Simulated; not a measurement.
# Sr4O8Co2Ge2, r2SCAN +U: a self-consistent calculation at fixed positions

Program: an electronic-structure code (development build), plane waves with its own PAW datasets. The cell is a known structure type with other elements put in, at an estimated volume. It was generated, and needn't be a real material.

## Input

Lengths are in Å, energies in eV and positions fractional. Keys for the starting density, mixing and convergence are left out.

```yaml
crystal:
  lattice:
    - [5.728033, 0.0, 0.0]
    - [-0.001097, 7.717086, 0.0]
    - [0.0, 0.0, 6.027074]
  atoms:
    - { symbol: Sr, position: [0.4842, 0.2504, 0.3212] }
    - { symbol: Sr, position: [0.9842, 0.7504, 0.6788] }
    - { symbol: O, position: [0.9246, 0.2229, 0.3818] }
    - { symbol: O, position: [0.4246, 0.7229, 0.6182] }
    - { symbol: O, position: [0.4215, 0.5471, 0.1547] }
    - { symbol: O, position: [0.9215, 0.0471, 0.8453] }
    - { symbol: O, position: [0.3664, 0.9518, 0.2047] }
    - { symbol: O, position: [0.8664, 0.4518, 0.7953] }
    - { symbol: Sr, position: [0.9967, 0.4862, 0.1804] }
    - { symbol: Sr, position: [0.4967, 0.9862, 0.8196] }
    - { symbol: Co, position: [0.0, 0.0, 0.1855] }
    - { symbol: Co, position: [0.5, 0.5, 0.8145] }
    - { symbol: O, position: [0.8346, 0.7733, 0.2925] }
    - { symbol: O, position: [0.3346, 0.2733, 0.7075] }
    - { symbol: Ge, position: [0.0061, 0.2451, 0.6845] }
    - { symbol: Ge, position: [0.5061, 0.7451, 0.3155] }
kpoints:
  mp_grid: { grid: [3, 3, 3], shift: [0.0, 0.5, 0.0] }
magnetization:
  spin_polarized: false
scf:
  occupations: { method: gaussian, width: 0.2339 }
  lower_state_search: "off"
hamiltonian:
  pseudopotentials: { kind: paw }
  xc: r2scan
  hubbard:
    projectors: all-electron-ortho-atomic
    sites: [{ species: Co, l: d, u_eff: 2.15 }]
basis:
  ecutwfc: 500
```

## Result

- Free energy: -37639.5142 eV per cell, -2352.4696 eV per atom (its zero depends on the PAW datasets)
- Energy extrapolated to zero smearing: -37639.4140 eV per cell
- Valence electrons: 150
- k-points at the start of the run: 10
- Spin: not polarised

Electrons near each atom are the smooth valence density's integral over a sphere (radii in Å: Sr 1.40, O 0.95, Co 1.39, Ge 1.40). The spheres may overlap, only waves up to 11 Å⁻¹ are summed, and the values aren't ionic charges.

| Atom | Electrons |
|---|---|
| Sr 1 | 8.09 |
| Sr 2 | 8.09 |
| O 3 | 5.69 |
| O 4 | 5.69 |
| O 5 | 5.68 |
| O 6 | 5.68 |
| O 7 | 5.68 |
| O 8 | 5.68 |
| Sr 9 | 8.14 |
| Sr 10 | 8.14 |
| Co 11 | 16.43 |
| Co 12 | 16.43 |
| O 13 | 5.68 |
| O 14 | 5.68 |
| Ge 15 | 13.79 |
| Ge 16 | 13.79 |

Eigenvalues of the Hubbard occupation matrices (for one spin):

- Co 11 3d: 0.22 0.86 0.93 0.98 0.98
- Co 12 3d: 0.22 0.86 0.93 0.98 0.98

Long-wave Fourier components of the smooth valence density, as its integral over the cell times exp(-iG·r), in electrons:

| h k l | d, Å | Re | Im |
|---|---|---|---|
| 0 0 1 | 6.027 | 0.57 | 0.00 |
| 0 1 1 | 4.750 | 16.6 | -18.4 |
| 0 1 -1 | 4.750 | -16.6 | 18.4 |
| 1 -1 0 | 4.600 | 24.3 | 18.6 |
| 1 1 0 | 4.599 | 18.9 | -20.6 |
| 1 0 1 | 4.152 | 0.18 | -3.42 |
| 1 0 -1 | 4.152 | -0.18 | 3.42 |
| 0 2 0 | 3.858 | 3.92 | 0.50 |
| 1 -1 1 | 3.657 | 6.23 | -6.68 |
| 1 -1 -1 | 3.657 | 6.23 | -6.68 |
| 1 1 1 | 3.656 | 8.52 | 5.75 |
| 1 1 -1 | 3.656 | 8.52 | 5.75 |
| 0 2 1 | 3.250 | 42.6 | 1.34 |
| 0 2 -1 | 3.250 | 42.6 | 1.34 |

This state isn't known to be the ground state.
